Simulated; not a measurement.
# Fe4Si2O8, PBE: a self-consistent calculation at fixed positions

Program: an electronic-structure code (development build), plane waves with its own PAW datasets. The cell is strained, with displaced atoms. It was generated, and needn't be a real material.

## Input

Lengths are in Å, energies in eV and positions fractional. Keys for the starting density, mixing and convergence are left out.

```yaml
crystal:
  lattice:
    - [0.069058, 4.021651, 4.033692]
    - [4.014527, 0.043611, 4.059139]
    - [3.994918, 4.027489, 0.06322]
  atoms:
    - { symbol: Fe, position: [0.629014, 0.615836, 0.636061] }
    - { symbol: Fe, position: [0.121502, 0.625575, 0.625293] }
    - { symbol: Fe, position: [0.628476, 0.629794, 0.106925] }
    - { symbol: Fe, position: [0.619322, 0.126995, 0.626849] }
    - { symbol: Si, position: [0.008964, 0.987426, 0.002207] }
    - { symbol: Si, position: [0.251605, 0.248185, 0.250376] }
    - { symbol: O, position: [0.37088, 0.363833, 0.361763] }
    - { symbol: O, position: [0.355534, 0.877263, 0.880513] }
    - { symbol: O, position: [0.361272, 0.375025, 0.900306] }
    - { symbol: O, position: [0.886827, 0.338465, 0.887955] }
    - { symbol: O, position: [0.903191, 0.364992, 0.358562] }
    - { symbol: O, position: [0.888542, 0.876228, 0.89062] }
    - { symbol: O, position: [0.354679, 0.908404, 0.368478] }
    - { symbol: O, position: [0.890246, 0.894593, 0.340994] }
kpoints:
  mp_grid: { grid: [4, 4, 4], shift: [0.5, 0.5, 0.0] }
magnetization:
  spin_polarized: false
scf:
  occupations: { method: fermi_dirac }
  lower_state_search: "off"
hamiltonian:
  pseudopotentials: { kind: paw }
  xc: pbe
basis:
  ecutwfc: 420
```

## Result

- Free energy: -23730.9526 eV per cell, -1695.0680 eV per atom (its zero depends on the PAW datasets)
- Energy extrapolated to zero smearing: -23730.6920 eV per cell
- Valence electrons: 120
- k-points at the start of the run: 32
- Spin: not polarised

Electrons near each atom are the smooth valence density's integral over a sphere (radii in Å: Fe 1.40, Si 1.40, O 0.95). The spheres may overlap, only waves up to 11 Å⁻¹ are summed, and the values aren't ionic charges.

| Atom | Electrons |
|---|---|
| Fe 1 | 15.91 |
| Fe 2 | 15.94 |
| Fe 3 | 15.98 |
| Fe 4 | 15.91 |
| Si 5 | 7.93 |
| Si 6 | 7.81 |
| O 7 | 5.85 |
| O 8 | 5.90 |
| O 9 | 5.87 |
| O 10 | 5.86 |
| O 11 | 5.86 |
| O 12 | 5.86 |
| O 13 | 5.87 |
| O 14 | 5.90 |

Long-wave Fourier components of the smooth valence density, as the integral over the cell of the density times exp(-iG·r), in electrons:

| h k l | d, Å | Re | Im |
|---|---|---|---|
| 1 1 1 | 4.682 | -13.5 | -15.9 |
| 0 1 0 | 4.614 | -14.7 | 14.2 |
| 0 0 1 | 4.584 | -12.2 | 15.9 |
| 1 0 0 | 4.575 | -13.8 | 14.3 |
| 1 1 0 | 4.014 | 0.19 | 0.00 |
| 1 0 1 | 4.002 | -1.77 | -0.26 |
| 0 1 1 | 3.969 | -2.29 | 0.07 |
| 1 2 1 | 2.854 | 2.14 | -0.45 |
| 2 1 1 | 2.847 | 2.03 | 1.47 |
| 1 1 2 | 2.836 | 2.38 | 0.14 |
| 0 1 -1 | 2.821 | 2.22 | 3.85 |
| 1 -1 0 | 2.801 | 2.11 | -1.49 |
| 1 0 -1 | 2.792 | 2.17 | 3.23 |
| 2 2 1 | 2.441 | 16.0 | -15.1 |

This state isn't known to be the ground state. Spin polarisation was switched off, and a magnetic state may lie much lower.
